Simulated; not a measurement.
# SrRhF6, PBE with spin-orbit coupling: a self-consistent calculation at fixed positions

Program: an electronic-structure code (development build), plane waves with its own PAW datasets. The cell is a known structure type with other elements put in, at an estimated volume. It was generated, and needn't be a real material.

## Input

Lengths are in Å, energies in eV and positions fractional. Keys for the starting density, mixing and convergence are left out.

```yaml
crystal:
  lattice:
    - [3.551387, 2.050397, 2.227695]
    - [-3.551387, 2.050397, 2.227695]
    - [0.0, -4.100793, 2.227695]
  atoms:
    - { symbol: Sr, position: [0.5, 0.5, 0.5] }
    - { symbol: Rh, position: [0.0, 0.0, 0.0], spin: 1, spin_axis: [0.0, -0.87871, 0.47735] }
    - { symbol: F, position: [0.276, 0.916, 0.276] }
    - { symbol: F, position: [0.276, 0.276, 0.916] }
    - { symbol: F, position: [0.916, 0.276, 0.276] }
    - { symbol: F, position: [0.724, 0.084, 0.724] }
    - { symbol: F, position: [0.084, 0.724, 0.724] }
    - { symbol: F, position: [0.724, 0.724, 0.084] }
kpoints:
  mp_grid: { grid: [4, 4, 4], shift: [0.5, 0.5, 0.5] }
magnetization:
  noncollinear: true
  spin_orbit: true
scf:
  occupations: { method: fermi_dirac }
hamiltonian:
  pseudopotentials: { kind: paw_fr }
  xc: pbe
basis:
  ecutwfc: 420
```

## Result

- Free energy: -14801.3589 eV per cell, -1850.1699 eV per atom (its zero depends on the PAW datasets)
- Energy extrapolated to zero smearing: -14801.2912 eV per cell
- Valence electrons: 69
- k-points at the start of the run: 20
- Spin: spinor wavefunctions
- Total spin moment of the cell: about (0.0, 0.0, 0.9) μB

Electrons near each atom are the smooth valence density's integral over a sphere (radii in Å: Sr 1.40, Rh 1.40, F 0.96). The spheres may overlap, only waves up to 11 Å⁻¹ are summed, and the values aren't ionic charges. The spin moments are the program's own, under a smooth weight round each atom that overlaps its neighbours', so an atom can show some of a neighbour's spin and they needn't add up to the total.

| Atom | Electrons | Spin moment (x, y, z), μB |
|---|---|---|
| Sr 1 | 7.94 | 0.00, 0.00, 0.00 |
| Rh 2 | 18.42 | 0.00, 0.00, 0.52 |
| F 3 | 6.79 | 0.01, -0.01, 0.09 |
| F 4 | 6.79 | 0.00, 0.01, 0.09 |
| F 5 | 6.79 | -0.01, -0.01, 0.09 |
| F 6 | 6.79 | 0.01, -0.01, 0.09 |
| F 7 | 6.79 | -0.01, -0.01, 0.09 |
| F 8 | 6.79 | 0.00, 0.01, 0.09 |

Long-wave Fourier components of the smooth valence density, as its integral over the cell times exp(-iG·r), in electrons:

| h k l | d, Å | Re | Im |
|---|---|---|---|
| 0 0 1 | 4.526 | 13.5 | 0.00 |
| 0 1 0 | 4.526 | 13.5 | 0.00 |
| 1 0 0 | 4.526 | 13.5 | 0.00 |
| 1 0 -1 | 3.551 | 14.0 | 0.00 |
| 0 1 -1 | 3.551 | 14.0 | 0.00 |
| 1 -1 0 | 3.551 | 14.0 | 0.00 |
| 1 1 0 | 2.936 | 12.2 | 0.00 |
| 0 1 1 | 2.936 | 12.2 | 0.00 |
| 1 0 1 | 2.936 | 12.2 | 0.00 |
| 1 1 -1 | 2.794 | 16.8 | 0.00 |
| 1 -1 1 | 2.794 | 16.8 | 0.00 |
| 1 -1 -1 | 2.794 | 16.8 | 0.00 |
| 0 0 2 | 2.263 | -1.67 | 0.00 |
| 0 2 0 | 2.263 | -1.67 | 0.00 |

This state isn't known to be the ground state.
